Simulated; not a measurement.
# Sb6Pd6, PBE: a self-consistent calculation at fixed positions

Program: an electronic-structure code (development build), plane waves with its own PAW datasets. The cell is a slab in vacuum. It was generated, and needn't be a real material.

## Input

Lengths are in Å, energies in eV and positions fractional. Keys for the starting density, mixing and convergence are left out.

```yaml
crystal:
  lattice:
    - [7.076349, 0.0, 0.0]
    - [-0.005886, 5.599312, 0.0]
    - [0.0, 0.0, 18.255008]
  atoms:
    - { symbol: Sb, position: [0.577935, 0.247473, 0.058589] }
    - { symbol: Sb, position: [0.084073, 0.253278, 0.165897] }
    - { symbol: Sb, position: [0.585113, 0.258578, 0.277911] }
    - { symbol: Sb, position: [0.92222, 0.734693, 0.060747] }
    - { symbol: Sb, position: [0.419661, 0.769228, 0.167565] }
    - { symbol: Sb, position: [0.91988, 0.751772, 0.280081] }
    - { symbol: Pd, position: [0.238886, 0.003881, 0.057329] }
    - { symbol: Pd, position: [0.754793, 0.00736, 0.167029] }
    - { symbol: Pd, position: [0.247422, 0.001571, 0.275322] }
    - { symbol: Pd, position: [0.243328, 0.500712, 0.054465] }
    - { symbol: Pd, position: [0.756675, 0.51152, 0.168609] }
    - { symbol: Pd, position: [0.265091, 0.495981, 0.281393] }
kpoints:
  mp_grid: { grid: [3, 3, 1], shift: [0.0, 0.0, 0.0] }
magnetization:
  spin_polarized: false
scf:
  occupations: { method: fermi_dirac }
  lower_state_search: "off"
hamiltonian:
  pseudopotentials: { kind: paw }
  xc: pbe
basis:
  ecutwfc: 420
```

## Result

- Free energy: -80744.9771 eV per cell, -6728.7481 eV per atom (its zero depends on the PAW datasets)
- Energy extrapolated to zero smearing: -80744.8374 eV per cell
- Valence electrons: 198
- k-points at the start of the run: 5
- Spin: not polarised

Electrons near each atom are the smooth valence density's integral over a sphere (radii in Å: Sb 1.40, Pd 1.40). The spheres may overlap, only waves up to 11 Å⁻¹ are summed, and the values aren't ionic charges.

| Atom | Electrons |
|---|---|
| Sb 1 | 13.02 |
| Sb 2 | 13.11 |
| Sb 3 | 13.05 |
| Sb 4 | 13.10 |
| Sb 5 | 13.08 |
| Sb 6 | 13.02 |
| Pd 7 | 17.32 |
| Pd 8 | 17.48 |
| Pd 9 | 17.32 |
| Pd 10 | 17.30 |
| Pd 11 | 17.49 |
| Pd 12 | 17.26 |

Long-wave Fourier components of the smooth valence density, as its integral over the cell times exp(-iG·r), in electrons:

| h k l | d, Å | Re | Im |
|---|---|---|---|
| 0 0 1 | 18.255 | 81.4 | -143 |
| 0 0 2 | 9.127 | -43.1 | -72.7 |
| 1 0 0 | 7.076 | 1.80 | -20.3 |
| 1 0 1 | 6.598 | -6.46 | -6.60 |
| 1 0 -1 | 6.598 | 11.1 | -5.55 |
| 0 0 3 | 6.085 | -1.16 | -0.81 |
| 0 1 0 | 5.599 | -0.27 | -0.58 |
| 1 0 2 | 5.593 | 12.3 | -9.92 |
| 1 0 -2 | 5.593 | -8.58 | -4.97 |
| 0 1 1 | 5.353 | 0.23 | -0.92 |
| 0 1 -1 | 5.353 | 0.57 | 0.05 |
| 0 1 2 | 4.773 | -1.29 | -2.45 |
| 0 1 -2 | 4.773 | -1.33 | 1.88 |
| 1 0 3 | 4.614 | -1.66 | -39.9 |

This state isn't known to be the ground state.
